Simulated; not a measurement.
# Ge4Tb2Ti4, PBE: a self-consistent calculation at fixed positions

Program: an electronic-structure code (development build), plane waves with its own PAW datasets. The cell is a known structure type with other elements put in, at an estimated volume. It was generated, and needn't be a real material.

## Input

Lengths are in Å, energies in eV and positions fractional. Keys for the starting density, mixing and convergence are left out.

```yaml
crystal:
  lattice:
    - [4.21438185, 4.21438185, 0.0]
    - [6.32157277, 2.10719092, -5.00917832]
    - [2.10719092, 6.32157277, -5.00917832]
  atoms:
    - { symbol: Ge, position: [0.253, 0.1235, 0.1235] }
    - { symbol: Ge, position: [0.753, 0.6235, 0.6235] }
    - { symbol: Ge, position: [0.247, 0.3765, 0.3765] }
    - { symbol: Ge, position: [0.747, 0.8765, 0.8765] }
    - { symbol: Tb, position: [0.0, 0.0, 0.0] }
    - { symbol: Tb, position: [0.5, 0.5, 0.5] }
    - { symbol: Ti, position: [0.25, 0.0, 0.5] }
    - { symbol: Ti, position: [0.75, 0.5, 0.0] }
    - { symbol: Ti, position: [0.25, 0.5, 0.0] }
    - { symbol: Ti, position: [0.75, 0.0, 0.5] }
kpoints:
  mp_grid: { grid: [5, 4, 4], shift: [0.0, 0.5, 0.5] }
magnetization:
  spin_polarized: true
scf:
  occupations: { method: fermi_dirac }
hamiltonian:
  pseudopotentials: { kind: paw }
  xc: pbe
basis:
  ecutwfc: 420
```

## Result

- Free energy: -47070.2329 eV per cell, -4707.0233 eV per atom (its zero depends on the PAW datasets)
- Energy extrapolated to zero smearing: -47069.9274 eV per cell
- Valence electrons: 142
- k-points at the start of the run: 40 (the crystal's symmetry wasn't imposed)
- Spin: collinear
- Total spin moment of the cell: about 0.0 μB

Electrons near each atom are the smooth valence density's integral over a sphere (radii in Å: Ge 1.40, Tb 1.40, Ti 1.40). The spheres may overlap, only waves up to 11 Å⁻¹ are summed, and the values aren't ionic charges. The spin moments are the program's own, from other spheres that don't overlap.

| Atom | Electrons | Spin moment, μB |
|---|---|---|
| Ge 1 | 13.49 | 0.00 |
| Ge 2 | 13.49 | 0.00 |
| Ge 3 | 13.49 | 0.00 |
| Ge 4 | 13.49 | 0.00 |
| Tb 5 | 16.75 | -5.90 |
| Tb 6 | 16.75 | 5.90 |
| Ti 7 | 11.31 | 0.00 |
| Ti 8 | 11.31 | 0.00 |
| Ti 9 | 11.31 | 0.00 |
| Ti 10 | 11.31 | 0.00 |

Long-wave Fourier components of the smooth valence density, as its integral over the cell times exp(-iG·r), in electrons:

| h k l | d, Å | Re | Im |
|---|---|---|---|
| 0 1 1 | 5.009 | -7.82 | 0.00 |
| 1 1 0 | 3.885 | -4.18 | 0.00 |
| 1 0 1 | 3.885 | -4.18 | 0.00 |
| 1 1 2 | 3.885 | -4.18 | 0.00 |
| 1 2 1 | 3.885 | -4.18 | 0.00 |
| 0 1 -1 | 2.980 | 32.6 | 0.00 |
| 2 2 2 | 2.980 | 32.6 | 0.00 |
| 1 0 -1 | 2.617 | 45.1 | 0.00 |
| 1 -1 0 | 2.617 | 45.1 | 0.00 |
| 1 2 3 | 2.617 | 45.1 | 0.00 |
| 1 3 2 | 2.617 | 45.1 | 0.00 |
| 2 1 1 | 2.561 | 46.1 | 0.00 |
| 0 0 2 | 2.561 | 46.1 | 0.00 |
| 0 2 0 | 2.561 | 46.1 | 0.00 |

This state isn't known to be the ground state. An open f shell has many self-consistent states, and a run often ends in a higher one.
